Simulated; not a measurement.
# Na4Ag2Sb2, a composed functional: a self-consistent calculation at fixed positions

Program: an electronic-structure code (development build), plane waves with its own PAW datasets. The cell is strained, with displaced atoms. It was generated, and needn't be a real material.

## Input

Lengths are in Å, energies in eV and positions fractional. Keys for the starting density, mixing and convergence are left out.

```yaml
crystal:
  lattice:
    - [4.717976, 4.038306, 0.148048]
    - [4.726569, -4.04841, 0.012]
    - [-0.099435, -0.099381, -6.001946]
  atoms:
    - { symbol: Na, position: [0.646949, 0.044966, 0.766585] }
    - { symbol: Na, position: [0.296742, 0.091912, 0.257531] }
    - { symbol: Na, position: [0.999489, 0.668693, 0.289489] }
    - { symbol: Na, position: [0.979813, 0.374471, 0.672651] }
    - { symbol: Ag, position: [0.530969, 0.487899, 0.93043] }
    - { symbol: Ag, position: [0.495371, 0.486774, 0.556414] }
    - { symbol: Sb, position: [0.245001, 0.745653, 0.753718] }
    - { symbol: Sb, position: [0.779335, 0.240714, 0.218535] }
kpoints:
  mp_grid: { grid: [3, 3, 3], shift: [0.0, 0.5, 0.5] }
magnetization:
  spin_polarized: false
scf:
  occupations: { method: fermi_dirac, width: 0.022 }
  lower_state_search: "off"
hamiltonian:
  pseudopotentials: { kind: paw }
  xc: { exchange: r2scan, correlation: pbe }
basis:
  ecutwfc: 500
```

## Result

- Free energy: -34159.8929 eV per cell, -4269.9866 eV per atom (its zero depends on the PAW datasets)
- Energy extrapolated to zero smearing: -34159.8929 eV per cell
- Valence electrons: 104
- k-points at the start of the run: 14
- Spin: not polarised

Electrons near each atom are the smooth valence density's integral over a sphere (radii in Å: Na 1.40, Ag 1.40, Sb 1.40). The spheres may overlap, only waves up to 11 Å⁻¹ are summed, and the values aren't ionic charges.

| Atom | Electrons |
|---|---|
| Na 1 | 8.23 |
| Na 2 | 8.18 |
| Na 3 | 8.20 |
| Na 4 | 8.26 |
| Ag 5 | 18.51 |
| Ag 6 | 18.42 |
| Sb 7 | 13.37 |
| Sb 8 | 13.18 |

Long-wave Fourier components of the smooth valence density, as the integral over the cell of the density times exp(-iG·r), in electrons:

| h k l | d, Å | Re | Im |
|---|---|---|---|
| 0 1 0 | 6.149 | -28.7 | -8.05 |
| 1 0 0 | 6.131 | -22.1 | 2.38 |
| 0 0 1 | 5.997 | -2.96 | 12.6 |
| 1 1 0 | 4.720 | 38.4 | 1.94 |
| 1 0 -1 | 4.392 | -12.2 | 22.3 |
| 0 1 1 | 4.301 | -8.26 | -14.0 |
| 0 1 -1 | 4.286 | 17.1 | 12.1 |
| 1 0 1 | 4.189 | 2.80 | -10.8 |
| 1 -1 0 | 4.042 | -5.69 | -6.82 |
| 1 1 -1 | 3.771 | 6.68 | -15.1 |
| 1 1 1 | 3.650 | 2.68 | 12.4 |
| 1 -1 -1 | 3.405 | 16.0 | -2.71 |
| 1 -1 1 | 3.301 | -16.2 | -1.15 |
| 0 2 0 | 3.075 | 12.3 | -6.17 |

This state isn't known to be the ground state.
